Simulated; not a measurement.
# Be4As4O15C, PBE: a self-consistent calculation at fixed positions

Program: an electronic-structure code (development build), plane waves with its own PAW datasets. The cell is a crystal's, with a point defect. It was generated, and needn't be a real material.

## Input

Lengths are in Å, energies in eV and positions fractional. Keys for the starting density, mixing and convergence are left out.

```yaml
crystal:
  lattice:
    - [4.530534, 2.848335, -0.003104]
    - [4.530764, -2.848701, 0.006734]
    - [0.358959, 0.015634, -9.03942]
  atoms:
    - { symbol: Be, position: [0.239418, 0.2787, 0.2664] }
    - { symbol: Be, position: [0.300633, 0.249101, 0.751795] }
    - { symbol: Be, position: [0.720617, 0.731306, 0.23915] }
    - { symbol: Be, position: [0.757182, 0.747568, 0.768674] }
    - { symbol: As, position: [0.784576, 0.193993, 0.006856] }
    - { symbol: As, position: [0.773819, 0.220123, 0.509716] }
    - { symbol: As, position: [0.223706, 0.753915, 0.98676] }
    - { symbol: As, position: [0.181676, 0.791359, 0.504381] }
    - { symbol: O, position: [0.36955, 0.922706, 0.340712] }
    - { symbol: O, position: [0.394685, 0.907147, 0.864426] }
    - { symbol: O, position: [0.124066, 0.586963, 0.149453] }
    - { symbol: O, position: [0.091409, 0.607561, 0.672866] }
    - { symbol: O, position: [0.618497, 0.098152, 0.142235] }
    - { symbol: O, position: [0.616053, 0.090836, 0.664038] }
    - { symbol: C, position: [0.919039, 0.377725, 0.35859] }
    - { symbol: O, position: [0.911345, 0.387733, 0.841787] }
    - { symbol: O, position: [0.153673, 0.091876, 0.104113] }
    - { symbol: O, position: [0.131928, 0.097467, 0.621189] }
    - { symbol: O, position: [0.89198, 0.860499, 0.405871] }
    - { symbol: O, position: [0.883327, 0.842925, 0.902263] }
    - { symbol: O, position: [0.386203, 0.391203, 0.405672] }
    - { symbol: O, position: [0.376866, 0.400269, 0.922102] }
    - { symbol: O, position: [0.601499, 0.600919, 0.100707] }
    - { symbol: O, position: [0.584727, 0.641942, 0.596177] }
kpoints:
  mp_grid: { grid: [4, 4, 2], shift: [0.5, 0.5, 0.0] }
magnetization:
  spin_polarized: false
scf:
  occupations: { method: fermi_dirac, width: 0.0199 }
  lower_state_search: "off"
hamiltonian:
  pseudopotentials: { kind: paw }
  xc: pbe
basis:
  ecutwfc: 420
```

## Result

- Free energy: -28535.7157 eV per cell, -1188.9882 eV per atom (its zero depends on the PAW datasets)
- Energy extrapolated to zero smearing: -28535.7021 eV per cell
- Valence electrons: 162
- k-points at the start of the run: 16
- Spin: not polarised

Electrons near each atom are the smooth valence density's integral over a sphere (radii in Å: Be 1.31, As 1.40, O 0.95, C 1.06). The spheres may overlap, only waves up to 11 Å⁻¹ are summed, and the values aren't ionic charges.

| Atom | Electrons |
|---|---|
| Be 1 | 2.99 |
| Be 2 | 2.69 |
| Be 3 | 2.36 |
| Be 4 | 3.21 |
| As 5 | 15.05 |
| As 6 | 14.84 |
| As 7 | 15.55 |
| As 8 | 15.27 |
| O 9 | 5.54 |
| O 10 | 5.66 |
| O 11 | 5.61 |
| O 12 | 5.62 |
| O 13 | 5.74 |
| O 14 | 5.70 |
| C 15 | 3.49 |
| O 16 | 5.50 |
| O 17 | 5.53 |
| O 18 | 5.61 |
| O 19 | 5.74 |
| O 20 | 5.75 |
| O 21 | 5.55 |
| O 22 | 5.66 |
| O 23 | 5.56 |
| O 24 | 5.44 |

Long-wave Fourier components of the smooth valence density, as its integral over the cell times exp(-iG·r), in electrons:

| h k l | d, Å | Re | Im |
|---|---|---|---|
| 0 0 1 | 9.040 | 3.59 | 4.14 |
| 0 1 0 | 4.822 | 11.6 | 3.85 |
| 1 0 0 | 4.821 | 8.85 | -4.22 |
| 1 1 0 | 4.527 | 36.7 | 8.43 |
| 0 0 2 | 4.520 | 43.4 | -3.50 |
| 1 0 1 | 4.297 | -4.30 | 2.13 |
| 0 1 1 | 4.287 | -4.17 | -0.30 |
| 0 1 -1 | 4.223 | -1.38 | 0.64 |
| 1 0 -1 | 4.213 | -0.79 | -4.35 |
| 1 1 1 | 4.113 | -0.29 | -0.15 |
| 1 1 -1 | 3.986 | -2.21 | 1.26 |
| 1 0 2 | 3.337 | 10.8 | 2.47 |
| 0 1 2 | 3.328 | 1.98 | 0.44 |
| 0 1 -2 | 3.268 | 10.7 | 2.33 |

This state isn't known to be the ground state.
